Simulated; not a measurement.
# Se8Ir8Zn, LDA: a self-consistent calculation at fixed positions

Program: an electronic-structure code (development build), plane waves with its own PAW datasets. The cell is a crystal's, with a point defect. It was generated, and needn't be a real material.

## Input

Lengths are in Å, energies in eV and positions fractional. Keys for the starting density, mixing and convergence are left out.

```yaml
crystal:
  lattice:
    - [-5.217426, 2.614432, 2.605817]
    - [2.612544, -2.61876, 5.223626]
    - [5.2107, 5.217985, -0.002573]
  atoms:
    - { symbol: Se, position: [0.265259, 0.3944, 0.545059], spin: 0.0 }
    - { symbol: Se, position: [0.264762, 0.381497, 0.054287], spin: 0.0 }
    - { symbol: Se, position: [0.223384, 0.876124, 0.319235], spin: 0.0 }
    - { symbol: Se, position: [0.242085, 0.875546, 0.795338], spin: 0.0 }
    - { symbol: Se, position: [0.746168, 0.131301, 0.199198], spin: 0.0 }
    - { symbol: Se, position: [0.729155, 0.131826, 0.659118], spin: 0.0 }
    - { symbol: Se, position: [0.754689, 0.632629, 0.956191], spin: 0.0 }
    - { symbol: Se, position: [0.74406, 0.626612, 0.458503], spin: 0.0 }
    - { symbol: Ir, position: [0.984889, 0.009644, 0.99692], spin: 1.0 }
    - { symbol: Ir, position: [0.989599, 0.987073, 0.488032], spin: 1.0 }
    - { symbol: Ir, position: [0.990965, 0.526846, 0.743114], spin: 1.0 }
    - { symbol: Ir, position: [0.985605, 0.493895, 0.249086], spin: 1.0 }
    - { symbol: Ir, position: [0.506819, 0.751895, 0.131898], spin: 1.0 }
    - { symbol: Ir, position: [0.502716, 0.757753, 0.607397], spin: 1.0 }
    - { symbol: Ir, position: [0.491673, 0.229666, 0.377431], spin: 1.0 }
    - { symbol: Ir, position: [0.4863, 0.238784, 0.867036], spin: 1.0 }
    - { symbol: Zn, position: [0.571973, 0.435571, 0.651101], spin: 0.0 }
kpoints:
  mp_grid: { grid: [3, 3, 3], shift: [0.5, 0.5, 0.5] }
magnetization:
  spin_polarized: true
scf:
  occupations: { method: fermi_dirac, width: 0.0466 }
hamiltonian:
  pseudopotentials: { kind: paw }
  xc: lda
basis:
  ecutwfc: 420
```

## Result

- Free energy: -139605.2265 eV per cell, -8212.0721 eV per atom (its zero depends on the PAW datasets)
- Energy extrapolated to zero smearing: -139605.1872 eV per cell
- Valence electrons: 276
- k-points at the start of the run: 14
- Spin: collinear, with every site's spin moment under 0.01 μB

Electrons near each atom are the smooth valence density's integral over a sphere (radii in Å: Se 1.40, Ir 1.40, Zn 1.40). The spheres may overlap, only waves up to 11 Å⁻¹ are summed, and the values aren't ionic charges.

| Atom | Electrons |
|---|---|
| Se 1 | 15.90 |
| Se 2 | 15.17 |
| Se 3 | 15.32 |
| Se 4 | 15.24 |
| Se 5 | 15.31 |
| Se 6 | 15.46 |
| Se 7 | 15.31 |
| Se 8 | 15.58 |
| Ir 9 | 15.83 |
| Ir 10 | 16.07 |
| Ir 11 | 16.07 |
| Ir 12 | 15.97 |
| Ir 13 | 15.89 |
| Ir 14 | 16.33 |
| Ir 15 | 16.30 |
| Ir 16 | 16.20 |
| Zn 17 | 14.08 |

Long-wave Fourier components of the smooth valence density, as its integral over the cell times exp(-iG·r), in electrons:

| h k l | d, Å | Re | Im |
|---|---|---|---|
| 0 0 1 | 7.053 | -15.0 | 5.70 |
| 0 1 0 | 6.301 | -7.74 | -0.51 |
| 1 0 0 | 6.026 | -11.7 | 8.26 |
| 1 0 -1 | 5.431 | 9.23 | 6.51 |
| 0 1 -1 | 4.827 | 2.60 | 8.71 |
| 1 -1 0 | 4.796 | 7.18 | -13.6 |
| 0 1 1 | 4.581 | 3.09 | -8.36 |
| 1 -1 -1 | 4.377 | -10.7 | 2.06 |
| 1 0 1 | 4.037 | 6.52 | -12.1 |
| 1 1 0 | 4.017 | 8.06 | 7.19 |
| 1 1 -1 | 3.893 | -6.61 | -7.31 |
| 1 -1 1 | 3.653 | 12.8 | 7.93 |
| 0 0 2 | 3.526 | 5.26 | -11.5 |
| 1 0 -2 | 3.525 | -14.2 | -9.94 |

This state isn't known to be the ground state.
